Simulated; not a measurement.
# O6Si2Rb6C2, LDA: a self-consistent calculation at fixed positions

Program: an electronic-structure code (development build), plane waves with its own PAW datasets. The cell is a known structure type with other elements put in, then strained and with its atoms displaced. It was generated, and needn't be a real material.

## Input

Lengths are in Å, energies in eV and positions fractional. Keys for the starting density, mixing and convergence are left out.

```yaml
crystal:
  lattice:
    - [4.014334, 2.25671, 5.708991]
    - [-3.818481, 2.230985, 5.587975]
    - [0.075649, -4.795615, 5.767344]
  atoms:
    - { symbol: O, position: [0.916004, 0.747466, 0.573809] }
    - { symbol: O, position: [0.569966, 0.915182, 0.734105] }
    - { symbol: O, position: [0.741576, 0.570613, 0.926715] }
    - { symbol: O, position: [0.084554, 0.248753, 0.417833] }
    - { symbol: O, position: [0.417702, 0.082079, 0.252865] }
    - { symbol: O, position: [0.258837, 0.420489, 0.071516] }
    - { symbol: Si, position: [0.025525, 0.978289, 0.006481] }
    - { symbol: Si, position: [0.514498, 0.501329, 0.498976] }
    - { symbol: Rb, position: [0.324184, 0.749949, 0.180897] }
    - { symbol: Rb, position: [0.183465, 0.323397, 0.749128] }
    - { symbol: Rb, position: [0.761047, 0.19057, 0.313545] }
    - { symbol: Rb, position: [0.676192, 0.26719, 0.814288] }
    - { symbol: Rb, position: [0.820087, 0.667663, 0.256992] }
    - { symbol: Rb, position: [0.247544, 0.842626, 0.66261] }
    - { symbol: C, position: [0.740765, 0.731399, 0.740704] }
    - { symbol: C, position: [0.247414, 0.256127, 0.263775] }
kpoints:
  mp_grid: { grid: [3, 3, 3], shift: [0.0, 0.0, 0.0] }
magnetization:
  spin_polarized: false
scf:
  occupations: { method: fermi_dirac }
  lower_state_search: "off"
hamiltonian:
  pseudopotentials: { kind: paw }
  xc: lda
basis:
  ecutwfc: 420
```

## Result

- Free energy: -24053.6457 eV per cell, -1503.3529 eV per atom (its zero depends on the PAW datasets)
- Energy extrapolated to zero smearing: -24053.6039 eV per cell
- Valence electrons: 106
- k-points at the start of the run: 14
- Spin: not polarised

Electrons near each atom are the smooth valence density's integral over a sphere (radii in Å: O 0.95, Si 1.40, Rb 1.40, C 1.06). The spheres may overlap, only waves up to 11 Å⁻¹ are summed, and the values aren't ionic charges.

| Atom | Electrons |
|---|---|
| O 1 | 5.73 |
| O 2 | 5.73 |
| O 3 | 5.71 |
| O 4 | 5.89 |
| O 5 | 5.80 |
| O 6 | 5.67 |
| Si 7 | 3.20 |
| Si 8 | 3.29 |
| Rb 9 | 7.57 |
| Rb 10 | 7.55 |
| Rb 11 | 7.56 |
| Rb 12 | 7.54 |
| Rb 13 | 7.58 |
| Rb 14 | 7.57 |
| C 15 | 4.84 |
| C 16 | 5.25 |

Long-wave Fourier components of the smooth valence density, as its integral over the cell times exp(-iG·r), in electrons:

| h k l | d, Å | Re | Im |
|---|---|---|---|
| 0 0 1 | 6.586 | -2.01 | -0.79 |
| 1 0 0 | 6.390 | -0.98 | -0.72 |
| 0 1 0 | 6.238 | -1.86 | -0.59 |
| 1 1 1 | 5.684 | 2.29 | 0.33 |
| 1 0 1 | 5.445 | -11.3 | -1.61 |
| 1 1 0 | 5.335 | -10.9 | -3.98 |
| 0 1 1 | 5.319 | -12.5 | -0.78 |
| 1 0 -1 | 4.037 | -0.16 | 0.70 |
| 0 1 -1 | 4.011 | -1.31 | -0.73 |
| 1 -1 0 | 3.915 | 1.23 | -2.62 |
| 1 1 2 | 3.704 | 19.2 | 1.51 |
| 2 1 1 | 3.638 | 18.6 | 0.38 |
| 1 2 1 | 3.545 | 20.0 | 1.98 |
| 1 1 -1 | 3.422 | 1.28 | 1.01 |

This state isn't known to be the ground state.
